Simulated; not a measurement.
# Sm2BaNiO5, PBE: a self-consistent calculation at fixed positions

Program: an electronic-structure code (development build), plane waves with its own PAW datasets. The cell is a known structure type with other elements put in, then strained and with its atoms displaced. It was generated, and needn't be a real material.

## Input

Lengths are in Å, energies in eV and positions fractional. Keys for the starting density, mixing and convergence are left out.

```yaml
crystal:
  lattice:
    - [-0.000804, 6.144268, 0.034954]
    - [3.888046, -0.000525, 0.033468]
    - [1.893232, 3.037499, -5.93743]
  atoms:
    - { symbol: Sm, position: [0.206856, 0.195606, 0.594631] }
    - { symbol: Sm, position: [0.761928, 0.794088, 0.409769] }
    - { symbol: Ba, position: [0.466618, 0.993753, 0.989372] }
    - { symbol: Ni, position: [0.963958, 0.51218, 0.004402] }
    - { symbol: O, position: [0.394811, 0.617576, 0.722987] }
    - { symbol: O, position: [0.874815, 0.619435, 0.694398] }
    - { symbol: O, position: [0.586529, 0.347559, 0.304202] }
    - { symbol: O, position: [0.085593, 0.311799, 0.287205] }
    - { symbol: O, position: [0.033583, 0.008218, 0.999588] }
kpoints:
  mp_grid: { grid: [4, 5, 3], shift: [0.0, 0.5, 0.0] }
magnetization:
  spin_polarized: false
scf:
  occupations: { method: fermi_dirac }
  lower_state_search: "off"
hamiltonian:
  pseudopotentials: { kind: paw }
  xc: pbe
basis:
  ecutwfc: 420
```

## Result

- Free energy: -31115.7321 eV per cell, -3457.3036 eV per atom (its zero depends on the PAW datasets)
- Energy extrapolated to zero smearing: -31114.9650 eV per cell
- Valence electrons: 90
- k-points at the start of the run: 31
- Spin: not polarised

Electrons near each atom are the smooth valence density's integral over a sphere (radii in Å: Sm 1.40, Ba 1.40, Ni 1.38, O 0.95). The spheres may overlap, only waves up to 11 Å⁻¹ are summed, and the values aren't ionic charges.

| Atom | Electrons |
|---|---|
| Sm 1 | 13.68 |
| Sm 2 | 13.72 |
| Ba 3 | 7.37 |
| Ni 4 | 17.50 |
| O 5 | 5.59 |
| O 6 | 5.54 |
| O 7 | 5.60 |
| O 8 | 5.53 |
| O 9 | 5.64 |

Long-wave Fourier components of the smooth valence density, as its integral over the cell times exp(-iG·r), in electrons:

| h k l | d, Å | Re | Im |
|---|---|---|---|
| 0 0 1 | 5.971 | 1.27 | 0.42 |
| 1 0 0 | 5.489 | 18.6 | 2.02 |
| 1 0 1 | 5.438 | 24.3 | -0.92 |
| 0 1 0 | 3.715 | -11.0 | -0.72 |
| 0 1 1 | 3.678 | -11.2 | 0.04 |
| 1 0 -1 | 3.358 | 1.53 | 0.27 |
| 1 0 2 | 3.323 | 0.12 | -2.23 |
| 1 -1 0 | 3.286 | 7.72 | -4.55 |
| 1 1 1 | 3.285 | 5.29 | -2.04 |
| 2 0 1 | 3.072 | 18.7 | 5.50 |
| 0 0 2 | 2.985 | 12.9 | 0.03 |
| 1 1 0 | 2.903 | -26.3 | -7.27 |
| 1 -1 1 | 2.889 | -24.6 | -4.83 |
| 1 -1 -1 | 2.869 | -26.6 | -4.98 |

This state isn't known to be the ground state.
